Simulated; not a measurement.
# Zn12Tm4, PBE: a self-consistent calculation at fixed positions

Program: an electronic-structure code (development build), plane waves with its own PAW datasets. The cell is a stack of two films. It was generated, and needn't be a real material.

## Input

Lengths are in Å, energies in eV and positions fractional. Keys for the starting density, mixing and convergence are left out.

```yaml
crystal:
  lattice:
    - [3.037166, -0.017674, -0.015444]
    - [-0.024195, 4.18133, 0.020395]
    - [-0.113833, 0.109812, 22.854613]
  atoms:
    - { symbol: Zn, position: [0.349047, 0.885852, 0.031686] }
    - { symbol: Zn, position: [0.873806, 0.873417, 0.139558] }
    - { symbol: Zn, position: [0.436429, 0.901434, 0.238138] }
    - { symbol: Zn, position: [0.904959, 0.93503, 0.345522] }
    - { symbol: Zn, position: [0.907054, 0.440947, 0.065014] }
    - { symbol: Zn, position: [0.405753, 0.484748, 0.162678] }
    - { symbol: Zn, position: [0.887887, 0.388757, 0.291576] }
    - { symbol: Zn, position: [0.349928, 0.365591, 0.373252] }
    - { symbol: Zn, position: [0.130317, 0.483468, 0.508392] }
    - { symbol: Zn, position: [0.029131, 0.461321, 0.680143] }
    - { symbol: Zn, position: [0.907508, 0.360829, 0.811343] }
    - { symbol: Zn, position: [0.045249, 0.431036, 0.95197] }
    - { symbol: Tm, position: [0.597009, 0.965522, 0.443344] }
    - { symbol: Tm, position: [0.649066, 0.039867, 0.591178] }
    - { symbol: Tm, position: [0.540528, 0.000692, 0.74173] }
    - { symbol: Tm, position: [0.579537, 0.922245, 0.886067] }
kpoints:
  mp_grid: { grid: [6, 4, 1], shift: [0.0, 0.5, 0.0] }
magnetization:
  spin_polarized: false
scf:
  occupations: { method: fermi_dirac }
  lower_state_search: "off"
hamiltonian:
  pseudopotentials: { kind: paw }
  xc: pbe
basis:
  ecutwfc: 420
```

## Result

- Free energy: -91471.2481 eV per cell, -5716.9530 eV per atom (its zero depends on the PAW datasets)
- Energy extrapolated to zero smearing: -91470.5627 eV per cell
- Valence electrons: 236
- k-points at the start of the run: 12
- Spin: not polarised

Electrons near each atom are the smooth valence density's integral over a sphere (radii in Å: Zn 1.40, Tm 1.40). The spheres may overlap, only waves up to 11 Å⁻¹ are summed, and the values aren't ionic charges.

| Atom | Electrons |
|---|---|
| Zn 1 | 11.16 |
| Zn 2 | 11.50 |
| Zn 3 | 11.21 |
| Zn 4 | 11.73 |
| Zn 5 | 11.37 |
| Zn 6 | 11.48 |
| Zn 7 | 11.48 |
| Zn 8 | 11.71 |
| Zn 9 | 11.25 |
| Zn 10 | 11.24 |
| Zn 11 | 11.41 |
| Zn 12 | 11.21 |
| Tm 13 | 21.23 |
| Tm 14 | 20.91 |
| Tm 15 | 21.10 |
| Tm 16 | 21.00 |

Long-wave Fourier components of the smooth valence density, as the integral over the cell of the density times exp(-iG·r), in electrons:

| h k l | d, Å | Re | Im |
|---|---|---|---|
| 0 0 1 | 22.853 | -6.43 | 0.02 |
| 0 0 2 | 11.427 | -2.45 | 10.3 |
| 0 0 3 | 7.618 | -2.40 | -12.2 |
| 0 0 4 | 5.713 | -9.85 | 2.59 |
| 0 0 5 | 4.571 | -6.89 | 7.08 |
| 0 1 0 | 4.181 | 34.5 | -2.28 |
| 0 1 1 | 4.120 | -6.70 | 30.4 |
| 0 1 -1 | 4.106 | -28.1 | -2.62 |
| 0 1 2 | 3.939 | 1.71 | 17.2 |
| 0 1 -2 | 3.914 | -6.23 | -5.03 |
| 0 0 6 | 3.809 | -18.1 | -6.54 |
| 0 1 3 | 3.680 | -8.38 | -11.6 |
| 0 1 -3 | 3.651 | -6.12 | -12.2 |
| 0 1 4 | 3.390 | -23.7 | 2.83 |

This state isn't known to be the ground state. Spin polarisation was switched off, and a magnetic state may lie much lower.
